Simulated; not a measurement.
# SrLi, PBE: a self-consistent calculation at fixed positions

Program: an electronic-structure code (development build), plane waves with its own PAW datasets. The system is an isolated atom, molecule or cluster in a periodic box.

## Input

Lengths are in Å, energies in eV and positions fractional. Keys for the starting density, mixing and convergence are left out.

```yaml
crystal:
  lattice:
    - [12.575526, 0.0, 0.0]
    - [0.0, 12.575526, 0.0]
    - [0.0, 0.0, 12.575526]
  atoms:
    - { symbol: Sr, position: [0.5, 0.5, 0.290368981], spin: 2.04 }
    - { symbol: Li, position: [0.5, 0.5, 0.709631019], spin: 0.0 }
kpoints:
  mp_grid: { grid: [1, 1, 1], shift: [0.0, 0.0, 0.0] }
magnetization:
  spin_polarized: true
scf:
  occupations: { method: gaussian, width: 0.0328 }
  lower_state_search: "off"
hamiltonian:
  pseudopotentials: { kind: paw }
  xc: pbe
basis:
  ecutwfc: 420
```

## Result

- Free energy: -3745.7638 eV per cell, -1872.8819 eV per atom (its zero depends on the PAW datasets)
- Valence electrons: 13
- Spin: collinear
- Total spin moment of the cell: about -1.0 μB

Electrons near each atom are the smooth valence density's integral over a sphere (radii in Å: Sr 1.40, Li 1.40). The spheres may overlap, only waves up to 11 Å⁻¹ are summed, and the values aren't ionic charges. The spin moments are the program's own, from other spheres that don't overlap.

| Atom | Electrons | Spin moment, μB |
|---|---|---|
| Sr 1 | 7.87 | -0.06 |
| Li 2 | 2.21 | -0.67 |

Long-wave Fourier components of the smooth valence density, as its integral over the cell times exp(-iG·r), in electrons:

| h k l | d, Å | Re | Im |
|---|---|---|---|
| 0 0 1 | 12.575 | -3.09 | -6.28 |
| 0 1 0 | 12.575 | -12.1 | 0.00 |
| 1 0 0 | 12.575 | -12.1 | 0.00 |
| 0 1 1 | 8.892 | 2.90 | 5.87 |
| 0 1 -1 | 8.892 | 2.90 | -5.87 |
| 1 0 1 | 8.892 | 2.90 | 5.87 |
| 1 0 -1 | 8.892 | 2.90 | -5.87 |
| 1 1 0 | 8.892 | 11.4 | 0.00 |
| 1 -1 0 | 8.892 | 11.4 | 0.00 |
| 1 1 1 | 7.261 | -2.74 | -5.52 |
| 1 1 -1 | 7.261 | -2.74 | 5.52 |
| 1 -1 1 | 7.261 | -2.74 | -5.52 |
| 1 -1 -1 | 7.261 | -2.74 | 5.52 |
| 0 0 2 | 6.288 | -8.85 | 2.58 |

This state isn't known to be the ground state.
